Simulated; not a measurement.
# TmB2Ru3, r2SCAN: a self-consistent calculation at fixed positions

Program: an electronic-structure code (development build), plane waves with its own PAW datasets. The cell is a known structure type with other elements put in, then strained and with its atoms displaced. It was generated, and needn't be a real material.

## Input

Lengths are in Å, energies in eV and positions fractional. Keys for the starting density, mixing and convergence are left out.

```yaml
crystal:
  lattice:
    - [2.645069, 4.494118, -0.009009]
    - [-2.546767, 4.437363, -0.001684]
    - [-0.004431, -0.003734, 3.17644]
  atoms:
    - { symbol: Tm, position: [0.993854, 0.004083, 0.005673] }
    - { symbol: B, position: [0.33698, 0.34247, 0.001785] }
    - { symbol: B, position: [0.677221, 0.663041, 0.999373] }
    - { symbol: Ru, position: [0.497973, 0.501045, 0.512363] }
    - { symbol: Ru, position: [0.494849, 0.007294, 0.484614] }
    - { symbol: Ru, position: [0.999219, 0.496362, 0.511224] }
kpoints:
  mp_grid: { grid: [4, 4, 6], shift: [0.0, 0.5, 0.0] }
magnetization:
  spin_polarized: false
scf:
  occupations: { method: fermi_dirac }
  lower_state_search: standard
hamiltonian:
  pseudopotentials: { kind: paw }
  xc: r2scan
basis:
  ecutwfc: 500
```

## Result

- Free energy: -30909.0406 eV per cell, -5151.5068 eV per atom (its zero depends on the PAW datasets)
- Energy extrapolated to zero smearing: -30908.8453 eV per cell
- Valence electrons: 77
- k-points at the start of the run: 48
- Spin: not polarised

Electrons near each atom are the smooth valence density's integral over a sphere (radii in Å: Tm 1.40, B 1.15, Ru 1.40). The spheres may overlap, only waves up to 11 Å⁻¹ are summed, and the values aren't ionic charges.

| Atom | Electrons |
|---|---|
| Tm 1 | 21.03 |
| B 2 | 3.27 |
| B 3 | 3.21 |
| Ru 4 | 15.81 |
| Ru 5 | 15.76 |
| Ru 6 | 15.77 |

Long-wave Fourier components of the smooth valence density, as its integral over the cell times exp(-iG·r), in electrons:

| h k l | d, Å | Re | Im |
|---|---|---|---|
| 1 0 0 | 4.531 | 4.29 | 0.32 |
| 1 1 0 | 4.465 | 4.30 | 0.28 |
| 0 1 0 | 4.446 | 4.07 | -1.23 |
| 0 0 1 | 3.176 | -11.1 | -0.06 |
| 2 1 0 | 2.607 | 7.97 | 0.21 |
| 1 0 -1 | 2.605 | 21.7 | 0.68 |
| 1 0 1 | 2.597 | 21.6 | 1.18 |
| 1 -1 0 | 2.595 | 7.98 | 0.50 |
| 1 1 -1 | 2.591 | 21.5 | -0.05 |
| 0 1 1 | 2.586 | 21.4 | -2.40 |
| 1 1 1 | 2.585 | 21.6 | 0.69 |
| 0 1 -1 | 2.583 | 21.5 | 2.74 |
| 1 2 0 | 2.558 | 7.90 | 0.55 |
| 2 0 0 | 2.266 | 33.0 | 1.79 |

This state isn't known to be the ground state.
